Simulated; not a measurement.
# Sb4Nb2, HSE06: a self-consistent calculation at fixed positions

Program: an electronic-structure code (development build), plane waves with its own PAW datasets. The cell matches entry 2009932 of the Crystallography Open Database, at 0.973 times its volume per atom.

## Input

Lengths are in Å, energies in eV and positions fractional. Keys for the starting density, mixing and convergence are left out.

```yaml
crystal:
  lattice:
    - [5.06248835, 1.79847648, 0.0]
    - [5.06248835, -1.79847648, 0.0]
    - [4.12338635, 0.0, -7.1332829]
  atoms:
    - { symbol: Sb, position: [0.4052, 0.4052, 0.8872] }
    - { symbol: Sb, position: [0.5948, 0.5948, 0.1128] }
    - { symbol: Sb, position: [0.8526, 0.8526, 0.5346] }
    - { symbol: Sb, position: [0.1474, 0.1474, 0.4654] }
    - { symbol: Nb, position: [0.1522, 0.1522, 0.8096], spin: 1.0 }
    - { symbol: Nb, position: [0.8478, 0.8478, 0.1904], spin: 1.0 }
kpoints:
  mp_grid: { grid: [3, 3, 2], shift: [0, 0, 0] }
magnetization:
  spin_polarized: true
scf:
  occupations: { method: fermi_dirac, width: 0.0146 }
hamiltonian:
  pseudopotentials: { kind: paw }
  xc: hse06
basis:
  ecutwfc: 420
```

## Result

The hybrid ran on the mesh above. Its free energy and density were then corrected to a 5×5×3 mesh, by adding the change that a PBE run showed between the two meshes.

- Free energy: -35065.7137 eV per cell, -5844.2856 eV per atom (its zero depends on the PAW datasets)
- Valence electrons: 86
- k-points at the start of the run: 8
- Spin: collinear, with every site's spin moment under 0.01 μB

Electrons near each atom are the smooth valence density's integral over a sphere (radii in Å: Sb 1.40, Nb 1.40). The spheres may overlap, only waves up to 11 Å⁻¹ are summed, and the values aren't ionic charges.

| Atom | Electrons |
|---|---|
| Sb 1 | 13.26 |
| Sb 2 | 13.26 |
| Sb 3 | 13.29 |
| Sb 4 | 13.29 |
| Nb 5 | 11.36 |
| Nb 6 | 11.36 |

Long-wave Fourier components of the smooth valence density, as its integral over the cell times exp(-iG·r), in electrons:

| h k l | d, Å | Re | Im |
|---|---|---|---|
| 0 0 1 | 7.133 | 2.55 | 0.00 |
| 1 1 1 | 5.019 | 8.96 | 0.00 |
| 1 1 0 | 4.383 | -4.18 | 0.00 |
| 1 1 2 | 3.874 | 0.16 | 0.00 |
| 0 0 2 | 3.567 | 9.59 | 0.00 |
| 0 1 0 | 3.328 | 4.29 | 0.00 |
| 1 0 0 | 3.328 | 4.29 | 0.00 |
| 0 1 1 | 3.263 | -5.03 | 0.00 |
| 1 0 1 | 3.263 | -5.03 | 0.00 |
| 1 1 -1 | 3.105 | 11.0 | 0.00 |
| 0 1 -1 | 2.818 | -30.6 | 0.00 |
| 1 0 -1 | 2.818 | -30.6 | 0.00 |
| 1 1 3 | 2.743 | -23.4 | 0.00 |
| 0 1 2 | 2.703 | 22.8 | 0.00 |

This state isn't known to be the ground state.
